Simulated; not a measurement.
# W2Li2F8Ni, a composed functional: a self-consistent calculation at fixed positions

Program: an electronic-structure code (development build), plane waves with its own PAW datasets. The cell is a known structure type with other elements put in, then strained and with its atoms displaced. It was generated, and needn't be a real material.

## Input

Lengths are in Å, energies in eV and positions fractional. Keys for the starting density, mixing and convergence are left out.

```yaml
crystal:
  lattice:
    - [5.190232, 0.029205, -0.16646]
    - [-2.516154, 5.11661, 0.274423]
    - [-0.011089, 2.424628, 5.859963]
  atoms:
    - { symbol: W, position: [0.265445, 0.544557, 0.636648] }
    - { symbol: W, position: [0.705282, 0.477789, 0.335227] }
    - { symbol: Li, position: [0.010131, 0.047314, 0.252195] }
    - { symbol: Li, position: [0.009191, 0.986621, 0.716811] }
    - { symbol: F, position: [0.968504, 0.23906, 0.931537] }
    - { symbol: F, position: [0.011005, 0.753108, 0.042217] }
    - { symbol: F, position: [0.494024, 0.735614, 0.784374] }
    - { symbol: F, position: [0.49546, 0.233449, 0.211954] }
    - { symbol: F, position: [0.558335, 0.742208, 0.328237] }
    - { symbol: F, position: [0.428626, 0.274136, 0.639396] }
    - { symbol: F, position: [0.06158, 0.717257, 0.554963] }
    - { symbol: F, position: [0.932579, 0.274206, 0.43444] }
    - { symbol: Ni, position: [0.47953, 0.00901, 0.000305] }
kpoints:
  mp_grid: { grid: [4, 4, 3], shift: [0.0, 0.0, 0.5] }
magnetization:
  spin_polarized: false
scf:
  occupations: { method: fermi_dirac }
  lower_state_search: "off"
hamiltonian:
  pseudopotentials: { kind: paw }
  xc: { exchange: r2scan, correlation: pbe }
basis:
  ecutwfc: 500
```

## Result

- Free energy: -33516.9994 eV per cell, -2578.2307 eV per atom (its zero depends on the PAW datasets)
- Energy extrapolated to zero smearing: -33516.7897 eV per cell
- Valence electrons: 108
- k-points at the start of the run: 26
- Spin: not polarised

Electrons near each atom are the smooth valence density's integral over a sphere (radii in Å: W 1.40, Li 1.40, F 0.96, Ni 1.38). The spheres may overlap, only waves up to 11 Å⁻¹ are summed, and the values aren't ionic charges.

| Atom | Electrons |
|---|---|
| W 1 | 13.95 |
| W 2 | 13.36 |
| Li 3 | 2.91 |
| Li 4 | 3.04 |
| F 5 | 6.78 |
| F 6 | 6.78 |
| F 7 | 6.89 |
| F 8 | 6.88 |
| F 9 | 6.85 |
| F 10 | 6.85 |
| F 11 | 6.99 |
| F 12 | 6.83 |
| Ni 13 | 17.21 |

Long-wave Fourier components of the smooth valence density, as its integral over the cell times exp(-iG·r), in electrons:

| h k l | d, Å | Re | Im |
|---|---|---|---|
| 0 0 1 | 5.761 | -1.24 | -1.38 |
| 0 1 1 | 4.713 | 24.2 | -1.01 |
| 0 1 0 | 4.666 | -2.87 | 0.00 |
| 1 0 0 | 4.603 | -15.2 | -2.50 |
| 1 -1 0 | 4.468 | -13.7 | -2.09 |
| 1 -1 -1 | 4.018 | 4.84 | -2.70 |
| 1 0 1 | 3.936 | 10.8 | 3.58 |
| 1 0 -1 | 3.332 | -26.3 | -2.07 |
| 1 -1 1 | 3.186 | -27.1 | -4.51 |
| 0 1 2 | 3.095 | 17.1 | -0.47 |
| 0 1 -1 | 3.056 | 29.7 | -0.17 |
| 0 0 2 | 2.881 | 8.10 | -0.64 |
| 1 1 1 | 2.857 | -25.0 | -1.05 |
| 1 -2 -1 | 2.821 | -24.9 | -5.69 |

This state isn't known to be the ground state.
